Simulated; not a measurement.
# Bi2K6, RPBE: a self-consistent calculation at fixed positions

Program: an electronic-structure code (development build), plane waves with its own PAW datasets. The cell is a slab in vacuum. It was generated, and needn't be a real material.

## Input

Lengths are in Å, energies in eV and positions fractional. Keys for the starting density, mixing and convergence are left out.

```yaml
crystal:
  lattice:
    - [6.071316, 0.0, 0.0]
    - [-0.373946, -11.041379, 0.0]
    - [0.0, 0.0, 20.93457657]
  atoms:
    - { symbol: Bi, position: [0.406666, 0.746834, 0.40602684] }
    - { symbol: Bi, position: [0.922636, 0.260375, 0.4872084] }
    - { symbol: K, position: [0.462083, 0.755476, 0.59397316] }
    - { symbol: K, position: [0.450911, 0.256365, 0.5733947] }
    - { symbol: K, position: [0.445884, 0.411492, 0.40778982] }
    - { symbol: K, position: [0.946923, 0.896513, 0.49198236] }
    - { symbol: K, position: [0.449672, 0.074442, 0.40717885] }
    - { symbol: K, position: [0.950603, 0.568648, 0.50437216] }
kpoints:
  mp_grid: { grid: [3, 2, 1], shift: [0.0, 0.5, 0.0] }
magnetization:
  spin_polarized: false
scf:
  occupations: { method: gaussian, width: 0.0205 }
  lower_state_search: "off"
hamiltonian:
  pseudopotentials: { kind: paw }
  xc: rpbe
efield:
  axis: 3
  dipole_correction: true
basis:
  ecutwfc: 420
```

## Result

- Free energy: -34077.2420 eV per cell, -4259.6552 eV per atom (its zero depends on the PAW datasets)
- Energy extrapolated to zero smearing: -34077.2384 eV per cell
- Valence electrons: 84
- k-points at the start of the run: 3
- Spin: not polarised

Electrons near each atom are the smooth valence density's integral over a sphere (radii in Å: Bi 1.40, K 1.40). The spheres may overlap, only waves up to 11 Å⁻¹ are summed, and the values aren't ionic charges.

| Atom | Electrons |
|---|---|
| Bi 1 | 12.79 |
| Bi 2 | 12.85 |
| K 3 | 7.81 |
| K 4 | 7.82 |
| K 5 | 7.81 |
| K 6 | 7.82 |
| K 7 | 7.81 |
| K 8 | 7.83 |

Long-wave Fourier components of the smooth valence density, as the integral over the cell of the density times exp(-iG·r), in electrons:

| h k l | d, Å | Re | Im |
|---|---|---|---|
| 0 0 1 | 20.935 | -74.8 | -10.6 |
| 0 1 0 | 11.041 | -1.88 | 0.42 |
| 0 0 2 | 10.467 | 51.4 | 16.9 |
| 0 1 1 | 9.766 | 3.64 | 0.76 |
| 0 1 -1 | 9.766 | 0.12 | 1.77 |
| 0 1 2 | 7.596 | -4.67 | -4.26 |
| 0 1 -2 | 7.596 | 0.91 | -6.16 |
| 0 0 3 | 6.978 | -23.4 | -16.9 |
| 1 0 0 | 6.068 | -13.2 | -5.04 |
| 0 1 3 | 5.899 | 4.61 | 7.66 |
| 0 1 -3 | 5.899 | -0.92 | 10.3 |
| 1 0 1 | 5.828 | 3.28 | 7.96 |
| 1 0 -1 | 5.828 | 11.2 | -2.80 |
| 0 2 0 | 5.521 | -25.1 | 4.32 |

This state isn't known to be the ground state.
